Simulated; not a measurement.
# SnRh2F5, PBE: a self-consistent calculation at fixed positions

Program: an electronic-structure code (development build), plane waves with its own PAW datasets. The cell is a crystal's, with a point defect. It was generated, and needn't be a real material.

## Input

Lengths are in Å, energies in eV and positions fractional. Keys for the starting density, mixing and convergence are left out.

```yaml
crystal:
  lattice:
    - [-0.011017, 3.86287, 3.860825]
    - [3.931916, -0.026557, 3.876365]
    - [3.911836, 3.85833, -0.006477]
  atoms:
    - { symbol: Sn, position: [0.994398, 0.012727, 0.977241] }
    - { symbol: Rh, position: [0.270779, 0.238129, 0.255427], spin: 1.0 }
    - { symbol: Rh, position: [0.748235, 0.774758, 0.735153], spin: 1.0 }
    - { symbol: F, position: [0.742956, 0.230682, 0.247007] }
    - { symbol: F, position: [0.234551, 0.786316, 0.24225] }
    - { symbol: F, position: [0.224832, 0.769886, 0.772047] }
    - { symbol: F, position: [0.749682, 0.268507, 0.732833] }
    - { symbol: F, position: [0.758806, 0.763287, 0.253259] }
kpoints:
  mp_grid: { grid: [4, 4, 4], shift: [0.0, 0.5, 0.0] }
magnetization:
  spin_polarized: true
scf:
  occupations: { method: cold, width: 0.0237 }
hamiltonian:
  pseudopotentials: { kind: paw }
  xc: pbe
basis:
  ecutwfc: 420
```

## Result

- Free energy: -22862.7016 eV per cell, -2857.8377 eV per atom (its zero depends on the PAW datasets)
- Energy extrapolated to zero smearing: -22862.7016 eV per cell
- Valence electrons: 83
- k-points at the start of the run: 32
- Spin: collinear
- Total spin moment of the cell: about 3.4 μB

Electrons near each atom are the smooth valence density's integral over a sphere (radii in Å: Sn 1.40, Rh 1.40, F 0.96). The spheres may overlap, only waves up to 11 Å⁻¹ are summed, and the values aren't ionic charges. The spin moments are the program's own, from other spheres that don't overlap.

| Atom | Electrons | Spin moment, μB |
|---|---|---|
| Sn 1 | 13.63 | -0.01 |
| Rh 2 | 15.60 | 1.52 |
| Rh 3 | 15.60 | 1.56 |
| F 4 | 6.72 | 0.02 |
| F 5 | 6.71 | 0.02 |
| F 6 | 6.81 | 0.02 |
| F 7 | 6.73 | 0.01 |
| F 8 | 6.75 | 0.02 |

Long-wave Fourier components of the smooth valence density, as its integral over the cell times exp(-iG·r), in electrons:

| h k l | d, Å | Re | Im |
|---|---|---|---|
| 0 1 0 | 4.517 | 16.2 | 5.17 |
| 1 0 0 | 4.492 | 10.1 | 6.86 |
| 0 0 1 | 4.486 | 8.96 | -4.96 |
| 1 1 1 | 4.476 | 13.1 | 7.26 |
| 0 1 1 | 3.927 | -9.46 | -0.13 |
| 1 0 1 | 3.874 | -9.43 | 0.98 |
| 1 1 0 | 3.872 | 2.43 | 2.60 |
| 1 -1 0 | 2.769 | 12.1 | -2.73 |
| 1 2 1 | 2.760 | 22.4 | -3.44 |
| 1 0 -1 | 2.754 | 22.3 | -4.33 |
| 1 1 2 | 2.747 | 11.6 | -0.09 |
| 0 1 -1 | 2.746 | 21.9 | 0.47 |
| 2 1 1 | 2.731 | 21.7 | 0.91 |
| 0 2 1 | 2.370 | 2.81 | 4.51 |

This state isn't known to be the ground state.
